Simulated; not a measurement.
# PEr, a composed functional: a self-consistent calculation at fixed positions

Program: an electronic-structure code (development build), plane waves with its own PAW datasets. The cell is a known structure type with other elements put in, at an estimated volume. It was generated, and needn't be a real material.

## Input

Lengths are in Å, energies in eV and positions fractional. Keys for the starting density, mixing and convergence are left out.

```yaml
crystal:
  lattice:
    - [0.0, 2.742058, 2.742058]
    - [2.742058, 0.0, 2.742058]
    - [2.742058, 2.742058, 0.0]
  atoms:
    - { symbol: P, position: [0.0, 0.0, 0.0] }
    - { symbol: Er, position: [0.5, 0.5, 0.5] }
kpoints:
  mp_grid: { grid: [6, 6, 6], shift: [0.0, 0.0, 0.0] }
magnetization:
  spin_polarized: false
scf:
  occupations: { method: fermi_dirac, width: 0.0453 }
  lower_state_search: "off"
hamiltonian:
  pseudopotentials: { kind: paw }
  xc:
    exchange: { pbe: { weight: 1.0, kappa: 0.916, mu: 0.1554 } }
    correlation: lyp
basis:
  ecutwfc: 420
```

## Result

- Free energy: -12741.5582 eV per cell, -6370.7791 eV per atom (its zero depends on the PAW datasets)
- Energy extrapolated to zero smearing: -12741.4802 eV per cell
- Valence electrons: 27
- k-points at the start of the run: 16
- Spin: not polarised

Electrons near each atom are the smooth valence density's integral over a sphere (radii in Å: P 1.39, Er 1.40). The spheres may overlap, only waves up to 11 Å⁻¹ are summed, and the values aren't ionic charges.

| Atom | Electrons |
|---|---|
| P 1 | 4.69 |
| Er 2 | 20.12 |

Long-wave Fourier components of the smooth valence density, as its integral over the cell times exp(-iG·r), in electrons:

| h k l | d, Å | Re | Im |
|---|---|---|---|
| 0 1 0 | 3.166 | -12.9 | 0.00 |
| 1 0 0 | 3.166 | -12.9 | 0.00 |
| 1 1 1 | 3.166 | -12.9 | 0.00 |
| 0 0 1 | 3.166 | -12.9 | 0.00 |
| 0 1 1 | 2.742 | 15.1 | 0.00 |
| 1 0 1 | 2.742 | 15.1 | 0.00 |
| 1 1 0 | 2.742 | 15.1 | 0.00 |
| 1 -1 0 | 1.939 | 10.1 | 0.00 |
| 1 2 1 | 1.939 | 10.1 | 0.00 |
| 2 1 1 | 1.939 | 10.1 | 0.00 |
| 0 1 -1 | 1.939 | 10.1 | 0.00 |
| 1 0 -1 | 1.939 | 10.1 | 0.00 |
| 1 1 2 | 1.939 | 10.1 | 0.00 |
| 0 2 1 | 1.653 | -8.00 | 0.00 |

This state isn't known to be the ground state.
